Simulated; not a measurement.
# Os3Tb3Ga9, PBE: a self-consistent calculation at fixed positions

Program: an electronic-structure code (development build), plane waves with its own PAW datasets. The cell is disordered. It was generated, and needn't be a real material.

## Input

Lengths are in Å, energies in eV and positions fractional. Keys for the starting density, mixing and convergence are left out.

```yaml
crystal:
  lattice:
    - [5.48669, -0.514626, -1.173065]
    - [1.033404, 7.809606, -0.033009]
    - [1.462516, -0.79429, 6.467477]
  atoms:
    - { symbol: Os, position: [0.345545, 0.447251, 0.336534] }
    - { symbol: Os, position: [0.88756, 0.871391, 0.929124] }
    - { symbol: Os, position: [0.610459, 0.620762, 0.678376] }
    - { symbol: Tb, position: [0.637548, 0.219837, 0.025344] }
    - { symbol: Tb, position: [0.876301, 0.312186, 0.473717] }
    - { symbol: Tb, position: [0.093072, 0.77791, 0.507259] }
    - { symbol: Ga, position: [0.30015, 0.808051, 0.117453] }
    - { symbol: Ga, position: [0.453334, 0.920428, 0.81208] }
    - { symbol: Ga, position: [0.105865, 0.100885, 0.748803] }
    - { symbol: Ga, position: [0.487272, 0.080541, 0.464662] }
    - { symbol: Ga, position: [0.683781, 0.831244, 0.271749] }
    - { symbol: Ga, position: [0.111656, 0.344639, 0.003497] }
    - { symbol: Ga, position: [0.198627, 0.108193, 0.199517] }
    - { symbol: Ga, position: [0.17834, 0.603587, 0.853489] }
    - { symbol: Ga, position: [0.381625, 0.338992, 0.69011] }
kpoints:
  mp_grid: { grid: [3, 3, 3], shift: [0.0, 0.5, 0.5] }
magnetization:
  spin_polarized: false
scf:
  occupations: { method: fermi_dirac }
  lower_state_search: "off"
hamiltonian:
  pseudopotentials: { kind: paw }
  xc: pbe
basis:
  ecutwfc: 420
```

## Result

- Free energy: -98013.6219 eV per cell, -6534.2415 eV per atom (its zero depends on the PAW datasets)
- Energy extrapolated to zero smearing: -98012.3832 eV per cell
- Valence electrons: 222
- k-points at the start of the run: 14
- Spin: not polarised

Electrons near each atom are the smooth valence density's integral over a sphere (radii in Å: Os 1.40, Tb 1.40, Ga 1.40). The spheres may overlap, only waves up to 11 Å⁻¹ are summed, and the values aren't ionic charges.

| Atom | Electrons |
|---|---|
| Os 1 | 14.64 |
| Os 2 | 14.76 |
| Os 3 | 14.58 |
| Tb 4 | 16.96 |
| Tb 5 | 16.92 |
| Tb 6 | 16.94 |
| Ga 7 | 12.33 |
| Ga 8 | 12.34 |
| Ga 9 | 12.37 |
| Ga 10 | 12.20 |
| Ga 11 | 12.08 |
| Ga 12 | 12.39 |
| Ga 13 | 12.28 |
| Ga 14 | 12.29 |
| Ga 15 | 12.47 |

Long-wave Fourier components of the smooth valence density, as its integral over the cell times exp(-iG·r), in electrons:

| h k l | d, Å | Re | Im |
|---|---|---|---|
| 0 1 0 | 7.837 | 13.2 | -6.06 |
| 0 0 1 | 6.647 | 0.93 | 11.5 |
| 1 0 0 | 5.628 | -5.98 | -27.3 |
| 0 1 -1 | 5.322 | 22.1 | 6.88 |
| 0 1 1 | 4.849 | 6.55 | -5.76 |
| 1 1 0 | 4.662 | -0.41 | 9.48 |
| 1 -1 0 | 4.487 | 0.15 | 2.82 |
| 1 0 1 | 4.352 | 5.33 | -1.97 |
| 1 0 -1 | 4.241 | 2.04 | -7.14 |
| 0 2 0 | 3.918 | -29.0 | 20.9 |
| 1 1 -1 | 3.880 | -4.47 | 3.92 |
| 1 -1 1 | 3.855 | 2.01 | 21.0 |
| 1 1 1 | 3.756 | -1.95 | 10.9 |
| 1 -1 -1 | 3.596 | -7.12 | 4.71 |

This state isn't known to be the ground state.
